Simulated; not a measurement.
# F12Ta2Ag2, a composed functional: a self-consistent calculation at fixed positions

Program: an electronic-structure code (development build), plane waves with its own PAW datasets. The cell matches entry 1509333 of the Crystallography Open Database, at 1.023 times its volume per atom.

## Input

Lengths are in Å, energies in eV and positions fractional. Keys for the starting density, mixing and convergence are left out.

```yaml
crystal:
  lattice:
    - [5.033454, 0.0, 0.0]
    - [0.0, 5.033454, 0.0]
    - [0.0, 0.0, 9.679238]
  atoms:
    - { symbol: F, position: [0.733, 0.733, 0.0] }
    - { symbol: F, position: [0.267, 0.733, 0.5] }
    - { symbol: F, position: [0.267, 0.267, 0.0] }
    - { symbol: F, position: [0.733, 0.267, 0.5] }
    - { symbol: F, position: [0.812, 0.188, 0.135] }
    - { symbol: F, position: [0.812, 0.812, 0.635] }
    - { symbol: F, position: [0.188, 0.812, 0.135] }
    - { symbol: F, position: [0.188, 0.188, 0.635] }
    - { symbol: F, position: [0.812, 0.812, 0.365] }
    - { symbol: F, position: [0.812, 0.188, 0.865] }
    - { symbol: F, position: [0.188, 0.188, 0.365] }
    - { symbol: F, position: [0.188, 0.812, 0.865] }
    - { symbol: Ta, position: [0.0, 0.0, 0.0] }
    - { symbol: Ta, position: [0.0, 0.0, 0.5] }
    - { symbol: Ag, position: [0.5, 0.5, 0.25] }
    - { symbol: Ag, position: [0.5, 0.5, 0.75] }
kpoints:
  mp_grid: { grid: [4, 4, 2], shift: [0.5, 0.5, 0.0] }
magnetization:
  spin_polarized: false
scf:
  occupations: { method: fermi_dirac }
  lower_state_search: "off"
hamiltonian:
  pseudopotentials: { kind: paw }
  xc: { exchange: { pbe: 0.18, rpbe: 0.82 }, correlation: pbe }
basis:
  ecutwfc: 420
```

## Result

- Free energy: -44810.6173 eV per cell, -2800.6636 eV per atom (its zero depends on the PAW datasets)
- Energy extrapolated to zero smearing: -44810.6173 eV per cell
- Valence electrons: 148
- k-points at the start of the run: 6
- Spin: not polarised

Electrons near each atom are the smooth valence density's integral over a sphere (radii in Å: F 0.96, Ta 1.40, Ag 1.40). The spheres may overlap, only waves up to 11 Å⁻¹ are summed, and the values aren't ionic charges.

| Atom | Electrons |
|---|---|
| F 1 | 6.75 |
| F 2 | 6.75 |
| F 3 | 6.75 |
| F 4 | 6.75 |
| F 5 | 6.77 |
| F 6 | 6.77 |
| F 7 | 6.77 |
| F 8 | 6.77 |
| F 9 | 6.77 |
| F 10 | 6.77 |
| F 11 | 6.77 |
| F 12 | 6.77 |
| Ta 13 | 12.50 |
| Ta 14 | 12.50 |
| Ag 15 | 17.69 |
| Ag 16 | 17.69 |

Long-wave Fourier components of the smooth valence density, as its integral over the cell times exp(-iG·r), in electrons:

| h k l | d, Å | Re | Im |
|---|---|---|---|
| 0 1 0 | 5.034 | 3.62 | 0.00 |
| 1 0 0 | 5.034 | 3.62 | 0.00 |
| 0 0 2 | 4.840 | 6.06 | 0.00 |
| 1 1 0 | 3.559 | 50.2 | 0.00 |
| 1 -1 0 | 3.559 | 50.2 | 0.00 |
| 0 1 2 | 3.489 | 37.8 | 0.00 |
| 0 1 -2 | 3.489 | 37.8 | 0.00 |
| 1 0 2 | 3.489 | 37.8 | 0.00 |
| 1 0 -2 | 3.489 | 37.8 | 0.00 |
| 1 1 1 | 3.341 | 3.29 | 0.00 |
| 1 1 -1 | 3.341 | 3.29 | 0.00 |
| 1 -1 1 | 3.341 | -3.29 | 0.00 |
| 1 -1 -1 | 3.341 | -3.29 | 0.00 |
| 1 1 2 | 2.867 | -13.0 | 0.00 |

This state isn't known to be the ground state.
